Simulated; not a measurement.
# HgAl2Si2, HSE06: a self-consistent calculation at fixed positions

Program: an electronic-structure code (development build), plane waves with its own PAW datasets. The cell is a known structure type with other elements put in, at an estimated volume. It was generated, and needn't be a real material.

## Input

Lengths are in Å, energies in eV and positions fractional. Keys for the starting density, mixing and convergence are left out.

```yaml
crystal:
  lattice:
    - [2.063186, 3.573543, 0.0]
    - [-2.063186, 3.573543, 0.0]
    - [0.0, 0.0, 6.543754]
  atoms:
    - { symbol: Hg, position: [0.0, 0.0, 0.0] }
    - { symbol: Al, position: [0.3333, 0.3334, 0.6432] }
    - { symbol: Al, position: [0.6667, 0.6666, 0.3568] }
    - { symbol: Si, position: [0.3333, 0.3334, 0.2617] }
    - { symbol: Si, position: [0.6667, 0.6666, 0.7383] }
kpoints:
  mp_grid: { grid: [3, 3, 2], shift: [0, 0, 0] }
magnetization:
  spin_polarized: false
scf:
  occupations: { method: fermi_dirac }
hamiltonian:
  pseudopotentials: { kind: paw }
  xc: hse06
basis:
  ecutwfc: 420
```

## Result

The hybrid ran on the mesh above. Its free energy and density were then corrected to a 5×5×3 mesh, by adding the change that a PBE run showed between the two meshes.

- Free energy: -16163.4449 eV per cell, -3232.6890 eV per atom (its zero depends on the PAW datasets)
- Valence electrons: 34
- k-points at the start of the run: 8
- Spin: not polarised

Electrons near each atom are the smooth valence density's integral over a sphere (radii in Å: Hg 1.40, Al 1.40, Si 1.40). The spheres may overlap, only waves up to 11 Å⁻¹ are summed, and the values aren't ionic charges.

| Atom | Electrons |
|---|---|
| Hg 1 | 18.55 |
| Al 2 | 2.23 |
| Al 3 | 2.23 |
| Si 4 | 3.47 |
| Si 5 | 3.47 |

Long-wave Fourier components of the smooth valence density, as its integral over the cell times exp(-iG·r), in electrons:

| h k l | d, Å | Re | Im |
|---|---|---|---|
| 0 0 1 | 6.544 | 14.8 | 0.00 |
| 1 0 0 | 3.574 | 11.6 | 0.00 |
| 1 1 0 | 3.574 | 11.6 | 0.00 |
| 0 1 0 | 3.574 | 11.6 | 0.00 |
| 0 0 2 | 3.272 | 10.3 | 0.00 |
| 1 0 1 | 3.136 | 12.1 | 0.00 |
| 1 0 -1 | 3.136 | 14.8 | 0.00 |
| 1 1 1 | 3.136 | 14.8 | 0.00 |
| 1 1 -1 | 3.136 | 12.1 | 0.00 |
| 0 1 1 | 3.136 | 12.1 | 0.00 |
| 0 1 -1 | 3.136 | 14.8 | 0.00 |
| 1 0 2 | 2.413 | 10.6 | 0.00 |
| 1 0 -2 | 2.413 | 10.4 | 0.00 |
| 1 1 2 | 2.413 | 10.4 | 0.00 |

This state isn't known to be the ground state.
